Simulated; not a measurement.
# Bi4La2, a composed functional: a self-consistent calculation at fixed positions

Program: an electronic-structure code (development build), plane waves with its own PAW datasets. The cell is a known structure type with other elements put in, then strained and with its atoms displaced. It was generated, and needn't be a real material.

## Input

Lengths are in Å, energies in eV and positions fractional. Keys for the starting density, mixing and convergence are left out.

```yaml
crystal:
  lattice:
    - [-2.712722, 4.723363, 4.695247]
    - [5.34239, -0.04633, -0.004599]
    - [2.637288, 4.388689, -4.41189]
  atoms:
    - { symbol: Bi, position: [0.246926, 0.134832, 0.939981] }
    - { symbol: Bi, position: [0.633182, 0.210457, 0.262199] }
    - { symbol: Bi, position: [0.765365, 0.855716, 0.095044] }
    - { symbol: Bi, position: [0.38541, 0.829751, 0.712535] }
    - { symbol: La, position: [0.768831, 0.57224, 0.717005] }
    - { symbol: La, position: [0.190451, 0.465171, 0.317241] }
kpoints:
  mp_grid: { grid: [3, 4, 3], shift: [0.5, 0.0, 0.0] }
magnetization:
  spin_polarized: false
scf:
  occupations: { method: fermi_dirac, width: 0.0429 }
  lower_state_search: "off"
hamiltonian:
  pseudopotentials: { kind: paw }
  xc: { exchange: { slater: 0.73, b88: 0.27 }, correlation: lyp }
basis:
  ecutwfc: 420
```

## Result

- Free energy: -60532.0334 eV per cell, -10088.6722 eV per atom (its zero depends on the PAW datasets)
- Energy extrapolated to zero smearing: -60532.0163 eV per cell
- Valence electrons: 82
- k-points at the start of the run: 19
- Spin: not polarised

Electrons near each atom are the smooth valence density's integral over a sphere (radii in Å: Bi 1.40, La 1.40). The spheres may overlap, only waves up to 11 Å⁻¹ are summed, and the values aren't ionic charges.

| Atom | Electrons |
|---|---|
| Bi 1 | 12.86 |
| Bi 2 | 12.90 |
| Bi 3 | 12.89 |
| Bi 4 | 12.85 |
| La 5 | 8.11 |
| La 6 | 8.08 |

Long-wave Fourier components of the smooth valence density, as its integral over the cell times exp(-iG·r), in electrons:

| h k l | d, Å | Re | Im |
|---|---|---|---|
| 1 0 0 | 6.641 | -12.7 | 1.55 |
| 0 0 1 | 6.237 | 13.2 | -2.19 |
| 1 -1 0 | 4.641 | -1.24 | -2.33 |
| 1 -1 -1 | 4.607 | 9.48 | -4.32 |
| 0 1 0 | 4.604 | 9.77 | 0.93 |
| 0 1 1 | 4.573 | -1.44 | -0.57 |
| 1 0 1 | 4.549 | 15.9 | -1.62 |
| 1 0 -1 | 4.545 | -11.0 | 3.78 |
| 2 0 0 | 3.321 | -25.0 | -0.80 |
| 2 -1 0 | 3.315 | 15.3 | 4.54 |
| 2 -1 -1 | 3.301 | -15.3 | -2.22 |
| 1 1 0 | 3.274 | -10.8 | -1.21 |
| 1 1 1 | 3.264 | 17.6 | -1.73 |
| 1 -1 1 | 3.208 | 20.1 | -2.48 |

This state isn't known to be the ground state.
